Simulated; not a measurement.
# Tb4O8, PBE: a self-consistent calculation at fixed positions

Program: an electronic-structure code (development build), plane waves with its own PAW datasets. The cell is a known structure type with other elements put in, at an estimated volume. It was generated, and needn't be a real material.

## Input

Lengths are in Å, energies in eV and positions fractional. Keys for the starting density, mixing and convergence are left out.

```yaml
crystal:
  lattice:
    - [4.79031381, 0.0, 0.0]
    - [0.0, 9.58062762, 0.0]
    - [0.0, 0.0, 3.11615654]
  atoms:
    - { symbol: Tb, position: [0.0, 0.0, 0.0] }
    - { symbol: Tb, position: [0.0, 0.5, 0.0] }
    - { symbol: Tb, position: [0.5, 0.25, 0.5] }
    - { symbol: Tb, position: [0.5, 0.75, 0.5] }
    - { symbol: O, position: [0.307, 0.1535, 0.0] }
    - { symbol: O, position: [0.307, 0.6535, 0.0] }
    - { symbol: O, position: [0.193, 0.4035, 0.5] }
    - { symbol: O, position: [0.193, 0.9035, 0.5] }
    - { symbol: O, position: [0.693, 0.3465, 0.0] }
    - { symbol: O, position: [0.693, 0.8465, 0.0] }
    - { symbol: O, position: [0.807, 0.0965, 0.5] }
    - { symbol: O, position: [0.807, 0.5965, 0.5] }
kpoints:
  mp_grid: { grid: [4, 2, 6], shift: [0.5, 0.0, 0.0] }
magnetization:
  spin_polarized: true
scf:
  occupations: { method: methfessel_paxton, width: 0.014 }
hamiltonian:
  pseudopotentials: { kind: paw }
  xc: pbe
basis:
  ecutwfc: 420
```

## Result

- Free energy: -44325.2869 eV per cell, -3693.7739 eV per atom (its zero depends on the PAW datasets)
- Energy extrapolated to zero smearing: -44325.2869 eV per cell
- Valence electrons: 124
- k-points at the start of the run: 24 (the crystal's symmetry wasn't imposed)
- Spin: collinear
- Total spin moment of the cell: about 0.0 μB

Electrons near each atom are the smooth valence density's integral over a sphere (radii in Å: Tb 1.40, O 0.95). The spheres may overlap, only waves up to 11 Å⁻¹ are summed, and the values aren't ionic charges. The spin moments are the program's own, from other spheres that don't overlap.

| Atom | Electrons | Spin moment, μB |
|---|---|---|
| Tb 1 | 17.66 | -6.19 |
| Tb 2 | 17.66 | -6.19 |
| Tb 3 | 17.66 | 6.19 |
| Tb 4 | 17.66 | 6.19 |
| O 5 | 5.84 | 0.09 |
| O 6 | 5.84 | 0.09 |
| O 7 | 5.84 | -0.09 |
| O 8 | 5.84 | -0.09 |
| O 9 | 5.84 | 0.09 |
| O 10 | 5.84 | 0.09 |
| O 11 | 5.84 | -0.09 |
| O 12 | 5.84 | -0.09 |

Long-wave Fourier components of the smooth valence density, as the integral over the cell of the density times exp(-iG·r), in electrons:

| h k l | d, Å | Re | Im |
|---|---|---|---|
| 1 2 0 | 3.387 | 54.7 | 0.00 |
| 1 -2 0 | 3.387 | 54.7 | 0.00 |
| 0 2 1 | 2.612 | 29.1 | 0.00 |
| 0 2 -1 | 2.612 | 29.1 | 0.00 |
| 1 0 1 | 2.612 | 29.1 | 0.00 |
| 1 0 -1 | 2.612 | 29.1 | 0.00 |
| 0 4 0 | 2.395 | 14.6 | 0.00 |
| 2 0 0 | 2.395 | 14.6 | 0.00 |
| 1 2 1 | 2.293 | -25.5 | 0.00 |
| 1 2 -1 | 2.293 | -25.5 | 0.00 |
| 1 -2 1 | 2.293 | 25.5 | 0.00 |
| 1 -2 -1 | 2.293 | 25.5 | 0.00 |
| 1 4 0 | 2.142 | 16.6 | 0.00 |
| 1 -4 0 | 2.142 | -16.6 | 0.00 |

This state isn't known to be the ground state. An open f shell has many self-consistent states, and a run often ends in a higher one.
